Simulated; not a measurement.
# P2Cd2Y, a composed functional +U: a self-consistent calculation at fixed positions

Program: an electronic-structure code (development build), plane waves with its own PAW datasets. The cell is a known structure type with other elements put in, at an estimated volume. It was generated, and needn't be a real material.

## Input

Lengths are in Å, energies in eV and positions fractional. Keys for the starting density, mixing and convergence are left out.

```yaml
crystal:
  lattice:
    - [0.0, 4.286827, 0.0]
    - [4.286827, 0.0, 0.0]
    - [2.143414, 2.143414, -5.183295]
  atoms:
    - { symbol: P, position: [0.375, 0.375, 0.25] }
    - { symbol: P, position: [0.625, 0.625, 0.75] }
    - { symbol: Cd, position: [0.75, 0.25, 0.5] }
    - { symbol: Cd, position: [0.25, 0.75, 0.5] }
    - { symbol: "Y", position: [0.0, 0.0, 0.0] }
kpoints:
  mp_grid: { grid: [5, 5, 4], shift: [0.5, 0.5, 0.0] }
magnetization:
  spin_polarized: false
scf:
  occupations: { method: fermi_dirac, width: 0.0432 }
  lower_state_search: "off"
hamiltonian:
  pseudopotentials: { kind: paw }
  xc: { exchange: r2scan, correlation: pbe }
  hubbard:
    projectors: all-electron-ortho-atomic
    sites: [{ species: Cd, l: d, u_eff: 5.94 }]
basis:
  ecutwfc: 500
```

## Result

- Free energy: -21912.9135 eV per cell, -4382.5827 eV per atom (its zero depends on the PAW datasets)
- Energy extrapolated to zero smearing: -21912.9029 eV per cell
- Valence electrons: 61
- k-points at the start of the run: 33
- Spin: not polarised

Electrons near each atom are the smooth valence density's integral over a sphere (radii in Å: P 1.39, Cd 1.40, Y 1.40). The spheres may overlap, only waves up to 11 Å⁻¹ are summed, and the values aren't ionic charges.

| Atom | Electrons |
|---|---|
| P 1 | 4.78 |
| P 2 | 4.78 |
| Cd 3 | 19.11 |
| Cd 4 | 19.11 |
| Y 5 | 8.75 |

Eigenvalues of the Hubbard occupation matrices (for one spin):

- Cd 3 4d: 0.99 0.99 0.99 1.00 1.00
- Cd 4 4d: 0.99 0.99 0.99 1.00 1.00

Long-wave Fourier components of the smooth valence density, as its integral over the cell times exp(-iG·r), in electrons:

| h k l | d, Å | Re | Im |
|---|---|---|---|
| 0 0 1 | 5.183 | -26.4 | 0.00 |
| 0 1 0 | 3.962 | 2.72 | 0.00 |
| 1 0 0 | 3.962 | 2.72 | 0.00 |
| 1 0 1 | 3.962 | 2.72 | 0.00 |
| 0 1 1 | 3.962 | 2.72 | 0.00 |
| 1 1 1 | 3.031 | -18.2 | 0.00 |
| 1 -1 0 | 3.031 | -18.2 | 0.00 |
| 1 0 2 | 2.690 | 6.50 | 0.00 |
| 0 1 2 | 2.690 | 6.50 | 0.00 |
| 0 1 -1 | 2.690 | 6.50 | 0.00 |
| 1 0 -1 | 2.690 | 6.50 | 0.00 |
| 1 1 2 | 2.617 | 28.6 | 0.00 |
| 1 1 0 | 2.617 | 28.6 | 0.00 |
| 1 -1 1 | 2.617 | 28.6 | 0.00 |

This state isn't known to be the ground state.
